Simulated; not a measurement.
# SnHgK2Se4, PBE: a self-consistent calculation at fixed positions

Program: an electronic-structure code (development build), plane waves with its own PAW datasets. The cell is disordered. It was generated, and needn't be a real material.

## Input

Lengths are in Å, energies in eV and positions fractional. Keys for the starting density, mixing and convergence are left out.

```yaml
crystal:
  lattice:
    - [6.71645, 0.286643, 0.37326]
    - [0.646386, 5.455828, 0.669691]
    - [1.241158, -1.879162, 6.932285]
  atoms:
    - { symbol: Sn, position: [0.872044, 0.884973, 0.198026] }
    - { symbol: Hg, position: [0.991469, 0.20724, 0.51526] }
    - { symbol: K, position: [0.424047, 0.489495, 0.424115] }
    - { symbol: K, position: [0.118649, 0.294908, 0.952142] }
    - { symbol: Se, position: [0.402145, 0.964158, 0.198312] }
    - { symbol: Se, position: [0.985924, 0.78977, 0.746038] }
    - { symbol: Se, position: [0.412928, 0.715031, 0.858017] }
    - { symbol: Se, position: [0.644638, 0.951496, 0.594882] }
kpoints:
  mp_grid: { grid: [3, 4, 3], shift: [0.0, 0.0, 0.0] }
magnetization:
  spin_polarized: false
scf:
  occupations: { method: fermi_dirac }
  lower_state_search: "off"
hamiltonian:
  pseudopotentials: { kind: paw }
  xc: pbe
basis:
  ecutwfc: 420
```

## Result

- Free energy: -44791.5109 eV per cell, -5598.9389 eV per atom (its zero depends on the PAW datasets)
- Energy extrapolated to zero smearing: -44791.4247 eV per cell
- Valence electrons: 116
- k-points at the start of the run: 19
- Spin: not polarised

Electrons near each atom are the smooth valence density's integral over a sphere (radii in Å: Sn 1.40, Hg 1.40, K 1.40, Se 1.40). The spheres may overlap, only waves up to 11 Å⁻¹ are summed, and the values aren't ionic charges.

| Atom | Electrons |
|---|---|
| Sn 1 | 12.02 |
| Hg 2 | 18.51 |
| K 3 | 7.85 |
| K 4 | 7.84 |
| Se 5 | 14.82 |
| Se 6 | 14.76 |
| Se 7 | 14.77 |
| Se 8 | 14.79 |

Long-wave Fourier components of the smooth valence density, as its integral over the cell times exp(-iG·r), in electrons:

| h k l | d, Å | Re | Im |
|---|---|---|---|
| 0 0 1 | 7.032 | -12.2 | 9.38 |
| 1 0 0 | 6.452 | 6.27 | -2.24 |
| 1 0 1 | 5.437 | -9.98 | -7.03 |
| 0 1 0 | 5.388 | 31.4 | 18.3 |
| 0 1 -1 | 4.651 | 6.82 | 26.5 |
| 1 1 0 | 4.604 | -2.94 | -3.42 |
| 1 0 -1 | 4.278 | -5.84 | -23.9 |
| 0 1 1 | 3.981 | -17.6 | 8.12 |
| 1 1 1 | 3.910 | -8.18 | 3.80 |
| 1 1 -1 | 3.797 | 2.36 | -10.3 |
| 1 -1 0 | 3.787 | 5.25 | 29.7 |
| 1 -1 1 | 3.750 | -14.3 | -15.6 |
| 0 0 2 | 3.516 | -4.92 | -7.37 |
| 1 0 2 | 3.449 | 23.5 | -5.96 |

This state isn't known to be the ground state.
